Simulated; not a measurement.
# Ca2Ag2F8, a composed functional: a self-consistent calculation at fixed positions

Program: an electronic-structure code (development build), plane waves with its own PAW datasets. The cell is a known structure type with other elements put in, at an estimated volume. It was generated, and needn't be a real material.

## Input

Lengths are in Å, energies in eV and positions fractional. Keys for the starting density, mixing and convergence are left out.

```yaml
crystal:
  lattice:
    - [4.15742, 0.0, 0.0]
    - [2.07871, -7.203724, 0.0]
    - [0.0, 0.0, -5.783482]
  atoms:
    - { symbol: Ca, position: [0.85235, 0.2953, 0.53738] }
    - { symbol: Ca, position: [0.14765, 0.7047, 0.03738] }
    - { symbol: Ag, position: [0.41317, 0.17366, 0.0] }
    - { symbol: Ag, position: [0.58683, 0.82634, 0.5] }
    - { symbol: F, position: [0.3017, 0.3966, 0.7997] }
    - { symbol: F, position: [0.6983, 0.6034, 0.2997] }
    - { symbol: F, position: [0.3326, 0.3348, 0.2705] }
    - { symbol: F, position: [0.6674, 0.6652, 0.7705] }
    - { symbol: F, position: [0.4715, 0.057, 0.6759] }
    - { symbol: F, position: [0.5285, 0.943, 0.1759] }
    - { symbol: F, position: [0.9227, 0.1546, 0.9882] }
    - { symbol: F, position: [0.0773, 0.8454, 0.4882] }
kpoints:
  mp_grid: { grid: [5, 3, 3], shift: [0.0, 0.5, 0.5] }
magnetization:
  spin_polarized: false
scf:
  occupations: { method: gaussian, width: 0.0277 }
  lower_state_search: "off"
hamiltonian:
  pseudopotentials: { kind: paw }
  xc: { exchange: r2scan, correlation: pbe }
basis:
  ecutwfc: 500
```

## Result

- Free energy: -25333.3263 eV per cell, -2111.1105 eV per atom (its zero depends on the PAW datasets)
- Energy extrapolated to zero smearing: -25333.3231 eV per cell
- Valence electrons: 114
- k-points at the start of the run: 16
- Spin: not polarised

Electrons near each atom are the smooth valence density's integral over a sphere (radii in Å: Ca 1.40, Ag 1.40, F 0.96). The spheres may overlap, only waves up to 11 Å⁻¹ are summed, and the values aren't ionic charges.

| Atom | Electrons |
|---|---|
| Ca 1 | 8.13 |
| Ca 2 | 8.13 |
| Ag 3 | 18.73 |
| Ag 4 | 18.73 |
| F 5 | 6.77 |
| F 6 | 6.77 |
| F 7 | 6.78 |
| F 8 | 6.78 |
| F 9 | 6.80 |
| F 10 | 6.80 |
| F 11 | 6.76 |
| F 12 | 6.76 |

Long-wave Fourier components of the smooth valence density, as its integral over the cell times exp(-iG·r), in electrons:

| h k l | d, Å | Re | Im |
|---|---|---|---|
| 0 1 0 | 7.204 | 13.8 | 0.00 |
| 0 1 1 | 4.510 | 4.41 | -23.7 |
| 0 1 -1 | 4.510 | -4.41 | -23.7 |
| 1 0 0 | 3.994 | -28.6 | 0.00 |
| 1 1 0 | 3.994 | -28.6 | 0.00 |
| 0 2 0 | 3.602 | -24.6 | 0.00 |
| 1 0 1 | 3.287 | -0.31 | -18.8 |
| 1 0 -1 | 3.287 | 0.31 | -18.8 |
| 1 1 1 | 3.287 | 0.31 | 18.8 |
| 1 1 -1 | 3.287 | -0.31 | 18.8 |
| 1 2 0 | 3.143 | 3.29 | 0.00 |
| 1 -1 0 | 3.143 | 3.29 | 0.00 |
| 0 2 1 | 3.057 | 5.46 | -32.0 |
| 0 2 -1 | 3.057 | -5.46 | -32.0 |

This state isn't known to be the ground state.
